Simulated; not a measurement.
# SnMg2, PBE: a self-consistent calculation at fixed positions

Program: an electronic-structure code (development build), plane waves with its own PAW datasets. The cell is a known structure type with other elements put in, at an estimated volume. It was generated, and needn't be a real material.

## Input

Lengths are in Å, energies in eV and positions fractional. Keys for the starting density, mixing and convergence are left out.

```yaml
crystal:
  lattice:
    - [0.0, 3.370801, 3.370801]
    - [3.370801, 0.0, 3.370801]
    - [3.370801, 3.370801, 0.0]
  atoms:
    - { symbol: Sn, position: [0.0, 0.0, 0.0] }
    - { symbol: Mg, position: [0.25, 0.25, 0.25] }
    - { symbol: Mg, position: [0.75, 0.75, 0.75] }
kpoints:
  mp_grid: { grid: [5, 5, 5], shift: [0.0, 0.0, 0.0] }
magnetization:
  spin_polarized: false
scf:
  occupations: { method: fermi_dirac, width: 0.0488 }
  lower_state_search: "off"
hamiltonian:
  pseudopotentials: { kind: paw }
  xc: pbe
basis:
  ecutwfc: 420
```

## Result

- Free energy: -9872.3120 eV per cell, -3290.7707 eV per atom (its zero depends on the PAW datasets)
- Energy extrapolated to zero smearing: -9872.3096 eV per cell
- Valence electrons: 34
- k-points at the start of the run: 10
- Spin: not polarised

Electrons near each atom are the smooth valence density's integral over a sphere (radii in Å: Sn 1.40, Mg 1.40). The spheres may overlap, only waves up to 11 Å⁻¹ are summed, and the values aren't ionic charges.

| Atom | Electrons |
|---|---|
| Sn 1 | 12.46 |
| Mg 2 | 8.86 |
| Mg 3 | 8.86 |

Long-wave Fourier components of the smooth valence density, as its integral over the cell times exp(-iG·r), in electrons:

| h k l | d, Å | Re | Im |
|---|---|---|---|
| 0 0 1 | 3.892 | 9.99 | 0.00 |
| 0 1 0 | 3.892 | 9.99 | 0.00 |
| 1 0 0 | 3.892 | 9.99 | 0.00 |
| 1 1 1 | 3.892 | 9.99 | 0.00 |
| 0 1 1 | 3.371 | -5.80 | 0.00 |
| 1 0 1 | 3.371 | -5.80 | 0.00 |
| 1 1 0 | 3.371 | -5.80 | 0.00 |
| 0 1 -1 | 2.384 | 19.1 | 0.00 |
| 1 0 -1 | 2.384 | 19.1 | 0.00 |
| 1 1 2 | 2.384 | 19.1 | 0.00 |
| 1 2 1 | 2.384 | 19.1 | 0.00 |
| 1 -1 0 | 2.384 | 19.1 | 0.00 |
| 2 1 1 | 2.384 | 19.1 | 0.00 |
| 1 1 -1 | 2.033 | 5.20 | 0.00 |

This state isn't known to be the ground state.
